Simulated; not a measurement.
# N2Nb2Cr2, a composed functional: a self-consistent calculation at fixed positions

Program: an electronic-structure code (development build), plane waves with its own PAW datasets. The cell matches entry 1528599 of the Crystallography Open Database, at 0.974 times its volume per atom.

## Input

Lengths are in Å, energies in eV and positions fractional. Keys for the starting density, mixing and convergence are left out.

```yaml
crystal:
  lattice:
    - [3.01042296, 0.0, 0.0]
    - [0.0, 3.01042296, 0.0]
    - [0.0, 0.0, 7.32632075]
  atoms:
    - { symbol: "N", position: [0.0, 0.5, 0.35] }
    - { symbol: "N", position: [0.5, 0.0, 0.65] }
    - { symbol: Nb, position: [0.0, 0.5, 0.669] }
    - { symbol: Nb, position: [0.5, 0.0, 0.331] }
    - { symbol: Cr, position: [0.0, 0.5, 0.088] }
    - { symbol: Cr, position: [0.5, 0.0, 0.912] }
kpoints:
  mp_grid: { grid: [6, 6, 3], shift: [0.5, 0.5, 0.5] }
magnetization:
  spin_polarized: false
scf:
  occupations: { method: gaussian, width: 0.2552 }
  lower_state_search: "off"
hamiltonian:
  pseudopotentials: { kind: paw }
  xc: { exchange: { pbe: 0.1, rpbe: 0.9 }, correlation: vwn5 }
basis:
  ecutwfc: 420
```

## Result

- Free energy: -16810.3672 eV per cell, -2801.7279 eV per atom (its zero depends on the PAW datasets)
- Energy extrapolated to zero smearing: -16810.3238 eV per cell
- Valence electrons: 64
- k-points at the start of the run: 12
- Spin: not polarised

Electrons near each atom are the smooth valence density's integral over a sphere (radii in Å: N 1.02, Nb 1.40, Cr 1.40). The spheres may overlap, only waves up to 11 Å⁻¹ are summed, and the values aren't ionic charges.

| Atom | Electrons |
|---|---|
| N 1 | 5.24 |
| N 2 | 5.24 |
| Nb 3 | 11.83 |
| Nb 4 | 11.83 |
| Cr 5 | 14.04 |
| Cr 6 | 14.04 |

Long-wave Fourier components of the smooth valence density, as its integral over the cell times exp(-iG·r), in electrons:

| h k l | d, Å | Re | Im |
|---|---|---|---|
| 0 0 1 | 7.326 | 5.49 | 0.00 |
| 0 0 2 | 3.663 | -1.54 | 0.00 |
| 0 1 1 | 2.784 | 0.00 | 3.65 |
| 0 1 -1 | 2.784 | 0.00 | -3.65 |
| 1 0 1 | 2.784 | 0.00 | -3.65 |
| 1 0 -1 | 2.784 | 0.00 | 3.65 |
| 0 0 3 | 2.442 | 14.4 | 0.00 |
| 0 1 2 | 2.326 | 0.00 | 16.9 |
| 0 1 -2 | 2.326 | 0.00 | -16.9 |
| 1 0 2 | 2.326 | 0.00 | -16.9 |
| 1 0 -2 | 2.326 | 0.00 | 16.9 |
| 1 1 0 | 2.129 | -27.2 | 0.00 |
| 1 -1 0 | 2.129 | -27.2 | 0.00 |
| 1 1 1 | 2.044 | -5.04 | 0.00 |

This state isn't known to be the ground state.
